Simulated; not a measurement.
# HgTl4SnRb2, PBE: a self-consistent calculation at fixed positions

Program: an electronic-structure code (development build), plane waves with its own PAW datasets. The cell is a known structure type with other elements put in, at an estimated volume. It was generated, and needn't be a real material.

## Input

Lengths are in Å, energies in eV and positions fractional. Keys for the starting density, mixing and convergence are left out.

```yaml
crystal:
  lattice:
    - [-4.287617, 4.287617, 3.596492]
    - [4.287617, -4.287617, 3.596492]
    - [4.287617, 4.287617, -3.596492]
  atoms:
    - { symbol: Hg, position: [0.0, 0.0, 0.0] }
    - { symbol: Tl, position: [0.4297, 0.4297, 0.3422] }
    - { symbol: Tl, position: [0.5703, 0.9125, 0.0] }
    - { symbol: Tl, position: [0.0875, 0.0875, 0.6578] }
    - { symbol: Tl, position: [0.9125, 0.5703, 0.0] }
    - { symbol: Sn, position: [0.5, 0.5, 0.0] }
    - { symbol: Rb, position: [0.0, 0.5, 0.5] }
    - { symbol: Rb, position: [0.5, 0.0, 0.5] }
kpoints:
  mp_grid: { grid: [3, 3, 3], shift: [0.5, 0.5, 0.5] }
magnetization:
  spin_polarized: false
scf:
  occupations: { method: fermi_dirac }
  lower_state_search: "off"
hamiltonian:
  pseudopotentials: { kind: paw }
  xc: pbe
basis:
  ecutwfc: 420
```

## Result

- Free energy: -72146.6249 eV per cell, -9018.3281 eV per atom (its zero depends on the PAW datasets)
- Energy extrapolated to zero smearing: -72146.5641 eV per cell
- Valence electrons: 104
- k-points at the start of the run: 6
- Spin: not polarised

Electrons near each atom are the smooth valence density's integral over a sphere (radii in Å: Hg 1.40, Tl 1.40, Sn 1.40, Rb 1.40). The spheres may overlap, only waves up to 11 Å⁻¹ are summed, and the values aren't ionic charges.

| Atom | Electrons |
|---|---|
| Hg 1 | 18.69 |
| Tl 2 | 11.35 |
| Tl 3 | 11.35 |
| Tl 4 | 11.35 |
| Tl 5 | 11.35 |
| Sn 6 | 12.46 |
| Rb 7 | 7.48 |
| Rb 8 | 7.48 |

Long-wave Fourier components of the smooth valence density, as its integral over the cell times exp(-iG·r), in electrons:

| h k l | d, Å | Re | Im |
|---|---|---|---|
| 1 -1 0 | 6.064 | 25.4 | 0.00 |
| 0 0 1 | 6.064 | 25.4 | 0.00 |
| 0 1 0 | 5.511 | 4.45 | 0.00 |
| 0 1 -1 | 5.511 | 4.45 | 0.00 |
| 1 0 0 | 5.511 | 4.45 | 0.00 |
| 1 0 -1 | 5.511 | 4.45 | 0.00 |
| 1 -1 1 | 4.288 | 17.3 | 0.00 |
| 1 -1 -1 | 4.288 | 17.3 | 0.00 |
| 1 1 -1 | 3.596 | 1.30 | 0.00 |
| 1 -2 0 | 3.384 | 5.12 | 22.7 |
| 1 -2 1 | 3.384 | 5.12 | 22.7 |
| 2 -1 0 | 3.384 | 5.12 | -22.7 |
| 0 1 1 | 3.384 | 5.12 | 22.7 |
| 0 1 -2 | 3.384 | 5.12 | 22.7 |

This state isn't known to be the ground state.
